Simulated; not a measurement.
# K3Cl3, r2SCAN: a self-consistent calculation at fixed positions

Program: an electronic-structure code (development build), plane waves with its own PAW datasets. The system is an isolated atom, molecule or cluster in a periodic box.

## Input

Lengths are in Å, energies in eV and positions fractional. Keys for the starting density, mixing and convergence are left out.

```yaml
crystal:
  lattice:
    - [16.816076, 0.0, 0.0]
    - [0.0, 17.404345, 0.0]
    - [0.0, 0.0, 15.257149]
  atoms:
    - { symbol: K, position: [0.500101983, 0.532297798, 0.528254046] }
    - { symbol: Cl, position: [0.530792446, 0.377812535, 0.458570188] }
    - { symbol: Cl, position: [0.482406223, 0.679725224, 0.634651752] }
    - { symbol: Cl, position: [0.331478812, 0.497145401, 0.489760922] }
    - { symbol: K, position: [0.668521188, 0.320274776, 0.365348248] }
    - { symbol: K, position: [0.375240503, 0.366912195, 0.373768006] }
kpoints:
  mp_grid: { grid: [1, 1, 1], shift: [0.0, 0.0, 0.0] }
magnetization:
  spin_polarized: false
scf:
  occupations: { method: fermi_dirac }
  lower_state_search: "off"
hamiltonian:
  pseudopotentials: { kind: paw }
  xc: r2scan
basis:
  ecutwfc: 500
```

## Result

- Free energy: -7886.1352 eV per cell, -1314.3559 eV per atom (its zero depends on the PAW datasets)
- Energy extrapolated to zero smearing: -7886.1313 eV per cell
- Valence electrons: 48
- k-points at the start of the run: 1
- Spin: not polarised

Electrons near each atom are the smooth valence density's integral over a sphere (radii in Å: K 1.40, Cl 1.28). The spheres may overlap, only waves up to 11 Å⁻¹ are summed, and the values aren't ionic charges.

| Atom | Electrons |
|---|---|
| K 1 | 7.83 |
| Cl 2 | 6.24 |
| Cl 3 | 6.17 |
| Cl 4 | 6.20 |
| K 5 | 7.79 |
| K 6 | 7.82 |

Long-wave Fourier components of the smooth valence density, as its integral over the cell times exp(-iG·r), in electrons:

| h k l | d, Å | Re | Im |
|---|---|---|---|
| 0 1 0 | 17.404 | -33.1 | -10.1 |
| 1 0 0 | 16.816 | -36.5 | -4.67 |
| 0 0 1 | 15.257 | -38.7 | -7.08 |
| 1 1 0 | 12.093 | 28.9 | 11.1 |
| 1 -1 0 | 12.093 | 21.6 | 2.08 |
| 0 1 1 | 11.473 | 12.0 | 12.3 |
| 0 1 -1 | 11.473 | 44.3 | 3.46 |
| 1 0 1 | 11.300 | 31.4 | 7.02 |
| 1 0 -1 | 11.300 | 28.1 | 2.79 |
| 1 1 1 | 9.477 | -11.8 | -13.4 |
| 1 1 -1 | 9.477 | -36.4 | -7.08 |
| 1 -1 1 | 9.477 | -30.7 | -2.44 |
| 1 -1 -1 | 9.477 | -7.69 | -1.68 |
| 0 2 0 | 8.702 | 4.26 | 12.4 |

This state isn't known to be the ground state.
